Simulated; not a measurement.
# P3Ag3Ca3, r2SCAN: a self-consistent calculation at fixed positions

Program: an electronic-structure code (development build), plane waves with its own PAW datasets. The cell is a slab in vacuum. It was generated, and needn't be a real material.

## Input

Lengths are in Å, energies in eV and positions fractional. Keys for the starting density, mixing and convergence are left out.

```yaml
crystal:
  lattice:
    - [8.28925, 0.0, 0.0]
    - [-2.814898, -6.025926, 0.0]
    - [0.0, 0.0, 20.10033516]
  atoms:
    - { symbol: P, position: [0.878605, 0.440976, 0.51830795] }
    - { symbol: P, position: [0.616974, 0.792487, 0.57712148] }
    - { symbol: Ag, position: [0.109761, 0.300904, 0.45556559] }
    - { symbol: Ag, position: [0.921971, 0.822699, 0.50213776] }
    - { symbol: Ag, position: [0.258015, 0.996858, 0.42287852] }
    - { symbol: Ca, position: [0.241869, 0.680429, 0.54344219] }
    - { symbol: Ca, position: [0.531979, 0.48697, 0.47867475] }
    - { symbol: Ca, position: [0.647333, 0.010625, 0.44123758] }
    - { symbol: P, position: [0.227512, 0.096514, 0.55101116] }
kpoints:
  mp_grid: { grid: [3, 3, 1], shift: [0.5, 0.5, 0.0] }
magnetization:
  spin_polarized: false
scf:
  occupations: { method: gaussian, width: 0.0283 }
  lower_state_search: "off"
hamiltonian:
  pseudopotentials: { kind: paw }
  xc: r2scan
efield:
  axis: 3
  dipole_correction: true
  amplitude: -0.218
basis:
  ecutwfc: 500
```

## Result

- Free energy: -30551.9346 eV per cell, -3394.6594 eV per atom (its zero depends on the PAW datasets)
- Energy extrapolated to zero smearing: -30551.9345 eV per cell
- Valence electrons: 102
- k-points at the start of the run: 5
- Spin: not polarised

Electrons near each atom are the smooth valence density's integral over a sphere (radii in Å: P 1.39, Ag 1.40, Ca 1.40). The spheres may overlap, only waves up to 11 Å⁻¹ are summed, and the values aren't ionic charges.

| Atom | Electrons |
|---|---|
| P 1 | 4.30 |
| P 2 | 4.16 |
| Ag 3 | 18.00 |
| Ag 4 | 18.10 |
| Ag 5 | 17.98 |
| Ca 6 | 8.45 |
| Ca 7 | 8.46 |
| Ca 8 | 8.33 |
| P 9 | 4.22 |

Long-wave Fourier components of the smooth valence density, as its integral over the cell times exp(-iG·r), in electrons:

| h k l | d, Å | Re | Im |
|---|---|---|---|
| 0 0 1 | 20.100 | -95.7 | -11.3 |
| 0 0 2 | 10.050 | 78.6 | 20.2 |
| 1 0 0 | 7.510 | 15.5 | -18.9 |
| 1 0 1 | 7.035 | -22.6 | 15.6 |
| 1 0 -1 | 7.035 | -8.74 | 17.7 |
| 0 0 3 | 6.700 | -55.5 | -25.1 |
| 1 -1 0 | 6.136 | 14.5 | -5.03 |
| 0 1 0 | 6.026 | 16.2 | 5.78 |
| 1 0 2 | 6.016 | 27.8 | -8.48 |
| 1 0 -2 | 6.016 | 4.40 | -12.1 |
| 1 -1 1 | 5.868 | -17.4 | 3.69 |
| 1 -1 -1 | 5.868 | -11.5 | 5.09 |
| 0 1 1 | 5.772 | -21.3 | -13.6 |
| 0 1 -1 | 5.772 | -6.20 | 2.06 |

This state isn't known to be the ground state.
